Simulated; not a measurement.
# KBr, a composed functional: a self-consistent calculation at fixed positions

Program: an electronic-structure code (development build), plane waves with its own PAW datasets. The cell is a known structure type with other elements put in, then strained and with its atoms displaced. It was generated, and needn't be a real material.

## Input

Lengths are in Å, energies in eV and positions fractional. Keys for the starting density, mixing and convergence are left out.

```yaml
crystal:
  lattice:
    - [4.177108, -0.010955, 0.000567]
    - [-0.010955, 4.021829, -0.025322]
    - [0.000567, -0.025322, 4.155613]
  atoms:
    - { symbol: K, position: [0.053977, 0.014854, 0.978603] }
    - { symbol: Br, position: [0.486998, 0.508246, 0.461843] }
kpoints:
  mp_grid: { grid: [4, 5, 4], shift: [0.5, 0.0, 0.0] }
magnetization:
  spin_polarized: false
scf:
  occupations: { method: fermi_dirac }
  lower_state_search: "off"
hamiltonian:
  pseudopotentials: { kind: paw }
  xc: { exchange: { b88: 0.76, rpbe: 0.24 }, correlation: pbesol }
basis:
  ecutwfc: 420
```

## Result

- Free energy: -4349.0986 eV per cell, -2174.5493 eV per atom (its zero depends on the PAW datasets)
- Energy extrapolated to zero smearing: -4349.0986 eV per cell
- Valence electrons: 16
- k-points at the start of the run: 40
- Spin: not polarised

Electrons near each atom are the smooth valence density's integral over a sphere (radii in Å: K 1.40, Br 1.40). The spheres may overlap, only waves up to 11 Å⁻¹ are summed, and the values aren't ionic charges.

| Atom | Electrons |
|---|---|
| K 1 | 7.81 |
| Br 2 | 6.10 |

Long-wave Fourier components of the smooth valence density, as its integral over the cell times exp(-iG·r), in electrons:

| h k l | d, Å | Re | Im |
|---|---|---|---|
| 1 0 0 | 4.177 | 1.40 | -2.51 |
| 0 0 1 | 4.155 | 1.82 | -0.24 |
| 0 1 0 | 4.022 | 1.77 | -0.35 |
| 1 0 1 | 2.946 | 7.51 | -0.13 |
| 1 0 -1 | 2.946 | 7.18 | -2.70 |
| 0 1 -1 | 2.908 | 7.39 | -1.89 |
| 1 -1 0 | 2.905 | 7.45 | -0.83 |
| 1 1 0 | 2.889 | 7.11 | -1.96 |
| 0 1 1 | 2.872 | 7.45 | 0.69 |
| 1 -1 1 | 2.391 | 2.47 | -1.01 |
| 1 1 -1 | 2.382 | 1.80 | -1.79 |
| 1 -1 -1 | 2.371 | 2.11 | -1.29 |
| 1 1 1 | 2.363 | 2.27 | -1.55 |
| 2 0 0 | 2.088 | 3.39 | -1.84 |

This state isn't known to be the ground state.
